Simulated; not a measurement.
# CaMg2As2, PBE: a self-consistent calculation at fixed positions

Program: an electronic-structure code (development build), plane waves with its own PAW datasets. The cell is strained, with displaced atoms. It was generated, and needn't be a real material.

## Input

Lengths are in Å, energies in eV and positions fractional. Keys for the starting density, mixing and convergence are left out.

```yaml
crystal:
  lattice:
    - [2.287755, 3.850863, 0.130001]
    - [-2.011677, 3.691469, 0.146429]
    - [-0.026989, 0.262195, 7.166569]
  atoms:
    - { symbol: Ca, position: [0.054662, 0.904339, 0.974769] }
    - { symbol: Mg, position: [0.401799, 0.348413, 0.614994] }
    - { symbol: Mg, position: [0.689799, 0.616086, 0.357975] }
    - { symbol: As, position: [0.329405, 0.31774, 0.21769] }
    - { symbol: As, position: [0.687531, 0.586922, 0.761831] }
kpoints:
  mp_grid: { grid: [5, 5, 3], shift: [0.0, 0.5, 0.0] }
magnetization:
  spin_polarized: false
scf:
  occupations: { method: fermi_dirac }
  lower_state_search: "off"
hamiltonian:
  pseudopotentials: { kind: paw }
  xc: pbe
basis:
  ecutwfc: 420
```

## Result

- Free energy: -15380.3038 eV per cell, -3076.0608 eV per atom (its zero depends on the PAW datasets)
- Energy extrapolated to zero smearing: -15380.3035 eV per cell
- Valence electrons: 60
- k-points at the start of the run: 38
- Spin: not polarised

Electrons near each atom are the smooth valence density's integral over a sphere (radii in Å: Ca 1.40, Mg 1.40, As 1.40). The spheres may overlap, only waves up to 11 Å⁻¹ are summed, and the values aren't ionic charges.

| Atom | Electrons |
|---|---|
| Ca 1 | 8.53 |
| Mg 2 | 9.06 |
| Mg 3 | 8.97 |
| As 4 | 14.19 |
| As 5 | 14.24 |

Long-wave Fourier components of the smooth valence density, as the integral over the cell of the density times exp(-iG·r), in electrons:

| h k l | d, Å | Re | Im |
|---|---|---|---|
| 0 0 1 | 7.152 | -0.16 | 0.54 |
| 1 0 0 | 3.850 | -13.1 | 1.00 |
| 1 1 0 | 3.756 | -4.94 | -0.08 |
| 0 1 0 | 3.612 | -19.2 | -1.91 |
| 0 0 2 | 3.576 | -16.2 | -0.89 |
| 1 1 1 | 3.431 | 15.0 | 9.20 |
| 1 0 1 | 3.430 | -0.34 | -4.41 |
| 1 0 -1 | 3.352 | 21.5 | -4.29 |
| 0 1 1 | 3.285 | 2.12 | 0.69 |
| 1 1 -1 | 3.229 | -2.56 | -6.26 |
| 0 1 -1 | 3.167 | 17.4 | 5.66 |
| 1 1 2 | 2.691 | 28.5 | 6.95 |
| 1 0 2 | 2.657 | -1.91 | 1.30 |
| 0 1 2 | 2.601 | 1.07 | 4.59 |

This state isn't known to be the ground state.
